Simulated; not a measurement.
# F12Na2Bi2Cs4, PBE: a self-consistent calculation at fixed positions

Program: an electronic-structure code (development build), plane waves with its own PAW datasets. The cell is a slab in vacuum. It was generated, and needn't be a real material.

## Input

Lengths are in Å, energies in eV and positions fractional. Keys for the starting density, mixing and convergence are left out.

```yaml
crystal:
  lattice:
    - [6.332078, 0.0, 0.0]
    - [3.169508, 5.48247, 0.0]
    - [0.0, 0.0, 20.575223]
  atoms:
    - { symbol: F, position: [0.43862, 0.449761, 0.160399] }
    - { symbol: F, position: [0.788266, 0.787243, 0.409111] }
    - { symbol: F, position: [0.799388, 0.267563, 0.037085] }
    - { symbol: F, position: [0.127701, 0.631752, 0.27812] }
    - { symbol: F, position: [0.798276, 0.780227, 0.018325] }
    - { symbol: F, position: [0.137998, 0.143376, 0.277751] }
    - { symbol: F, position: [0.456954, 0.987069, 0.160606] }
    - { symbol: F, position: [0.765353, 0.329068, 0.410681] }
    - { symbol: F, position: [0.302424, 0.805326, 0.028153] }
    - { symbol: F, position: [0.612519, 0.132083, 0.275659] }
    - { symbol: F, position: [0.988708, 0.459479, 0.146897] }
    - { symbol: F, position: [0.292825, 0.772974, 0.41668] }
    - { symbol: Na, position: [0.629822, 0.622346, 0.091619] }
    - { symbol: Na, position: [0.975787, 0.948834, 0.35094] }
    - { symbol: Bi, position: [0.305473, 0.300353, 0.225315] }
    - { symbol: Bi, position: [0.634598, 0.608224, 0.469364] }
    - { symbol: Cs, position: [0.311308, 0.26808, 0.030465] }
    - { symbol: Cs, position: [0.61652, 0.631327, 0.282482] }
    - { symbol: Cs, position: [0.966479, 0.973368, 0.159152] }
    - { symbol: Cs, position: [0.30778, 0.29396, 0.416516] }
kpoints:
  mp_grid: { grid: [4, 4, 1], shift: [0.0, 0.0, 0.0] }
magnetization:
  spin_polarized: false
scf:
  occupations: { method: fermi_dirac }
  lower_state_search: "off"
hamiltonian:
  pseudopotentials: { kind: paw }
  xc: pbe
basis:
  ecutwfc: 420
```

## Result

- Free energy: -60158.2680 eV per cell, -3007.9134 eV per atom (its zero depends on the PAW datasets)
- Energy extrapolated to zero smearing: -60157.9945 eV per cell
- Valence electrons: 168
- k-points at the start of the run: 10
- Spin: not polarised

Electrons near each atom are the smooth valence density's integral over a sphere (radii in Å: F 0.96, Na 1.40, Bi 1.40, Cs 1.40). The spheres may overlap, only waves up to 11 Å⁻¹ are summed, and the values aren't ionic charges.

| Atom | Electrons |
|---|---|
| F 1 | 6.74 |
| F 2 | 6.68 |
| F 3 | 6.54 |
| F 4 | 6.73 |
| F 5 | 6.51 |
| F 6 | 6.74 |
| F 7 | 6.70 |
| F 8 | 6.76 |
| F 9 | 6.54 |
| F 10 | 6.77 |
| F 11 | 6.67 |
| F 12 | 6.69 |
| Na 13 | 8.41 |
| Na 14 | 8.36 |
| Bi 15 | 13.14 |
| Bi 16 | 12.91 |
| Cs 17 | 6.69 |
| Cs 18 | 6.71 |
| Cs 19 | 6.71 |
| Cs 20 | 6.70 |

Long-wave Fourier components of the smooth valence density, as its integral over the cell times exp(-iG·r), in electrons:

| h k l | d, Å | Re | Im |
|---|---|---|---|
| 0 0 1 | 20.575 | 5.31 | -104 |
| 0 0 2 | 10.288 | 2.86 | 0.35 |
| 0 0 3 | 6.858 | 2.55 | -29.1 |
| 1 1 0 | 5.485 | -3.81 | -6.53 |
| 0 1 0 | 5.482 | -11.3 | 2.84 |
| 1 0 0 | 5.482 | -12.0 | 2.37 |
| 1 1 1 | 5.300 | -2.32 | 8.55 |
| 1 1 -1 | 5.300 | -13.8 | -0.90 |
| 0 1 1 | 5.298 | -4.14 | -4.89 |
| 0 1 -1 | 5.298 | 10.0 | -11.0 |
| 1 0 1 | 5.297 | -8.07 | -3.20 |
| 1 0 -1 | 5.297 | 7.39 | -10.7 |
| 0 0 4 | 5.144 | 12.2 | 10.1 |
| 1 1 2 | 4.840 | 4.89 | -13.0 |

This state isn't known to be the ground state.
